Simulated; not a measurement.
# C2EuRh3Nb, r2SCAN: a self-consistent calculation at fixed positions

Program: an electronic-structure code (development build), plane waves with its own PAW datasets. The cell is a stack of two films. It was generated, and needn't be a real material.

## Input

Lengths are in Å, energies in eV and positions fractional. Keys for the starting density, mixing and convergence are left out.

```yaml
crystal:
  lattice:
    - [3.844874, 0.01268, 0.021015]
    - [0.01268, 3.958017, 0.018673]
    - [0.042133, 0.037438, 7.811911]
  atoms:
    - { symbol: C, position: [0.555801, 0.383681, 0.300098] }
    - { symbol: C, position: [0.551527, 0.38206, 0.128511] }
    - { symbol: Eu, position: [0.051868, 0.878151, 0.213211], spin: 7.0 }
    - { symbol: Rh, position: [0.791858, 0.06068, 0.848225], spin: 1.0 }
    - { symbol: Rh, position: [0.298546, 0.553001, 0.848402], spin: 1.0 }
    - { symbol: Rh, position: [0.299796, 0.059659, 0.603025], spin: 1.0 }
    - { symbol: Nb, position: [0.793604, 0.55931, 0.602821], spin: 1.0 }
kpoints:
  mp_grid: { grid: [5, 5, 3], shift: [0.5, 0.5, 0.0] }
magnetization:
  spin_polarized: true
scf:
  occupations: { method: gaussian, width: 0.017 }
hamiltonian:
  pseudopotentials: { kind: paw }
  xc: r2scan
basis:
  ecutwfc: 500
```

## Result

- Free energy: -33092.2211 eV per cell, -4727.4602 eV per atom (its zero depends on the PAW datasets)
- Energy extrapolated to zero smearing: -33092.2209 eV per cell
- Valence electrons: 89
- k-points at the start of the run: 38
- Spin: collinear
- Total spin moment of the cell: about 6.5 μB

Electrons near each atom are the smooth valence density's integral over a sphere (radii in Å: C 1.06, Eu 1.40, Rh 1.40, Nb 1.40). The spheres may overlap, only waves up to 11 Å⁻¹ are summed, and the values aren't ionic charges. The spin moments are the program's own, from other spheres that don't overlap.

| Atom | Electrons | Spin moment, μB |
|---|---|---|
| C 1 | 4.02 | -0.01 |
| C 2 | 4.00 | 0.00 |
| Eu 3 | 14.77 | 6.65 |
| Rh 4 | 16.24 | -0.26 |
| Rh 5 | 16.24 | -0.21 |
| Rh 6 | 16.31 | -0.12 |
| Nb 7 | 11.19 | 0.14 |

Long-wave Fourier components of the smooth valence density, as its integral over the cell times exp(-iG·r), in electrons:

| h k l | d, Å | Re | Im |
|---|---|---|---|
| 0 0 1 | 7.811 | 1.34 | 21.2 |
| 0 1 0 | 3.958 | 8.00 | 2.15 |
| 0 0 2 | 3.906 | -15.7 | -2.82 |
| 1 0 0 | 3.845 | 3.50 | -5.65 |
| 0 1 1 | 3.544 | 3.54 | -0.18 |
| 0 1 -1 | 3.517 | -7.95 | 4.12 |
| 1 0 1 | 3.464 | 2.70 | -4.40 |
| 1 0 -1 | 3.435 | 2.04 | 9.80 |
| 0 1 2 | 2.793 | -2.12 | -10.5 |
| 0 1 -2 | 2.767 | -4.60 | 1.29 |
| 1 1 0 | 2.767 | 14.1 | 8.83 |
| 1 0 2 | 2.755 | -10.8 | -1.15 |
| 1 -1 0 | 2.749 | 5.92 | -7.75 |
| 1 0 -2 | 2.725 | -1.54 | 2.81 |

This state isn't known to be the ground state.
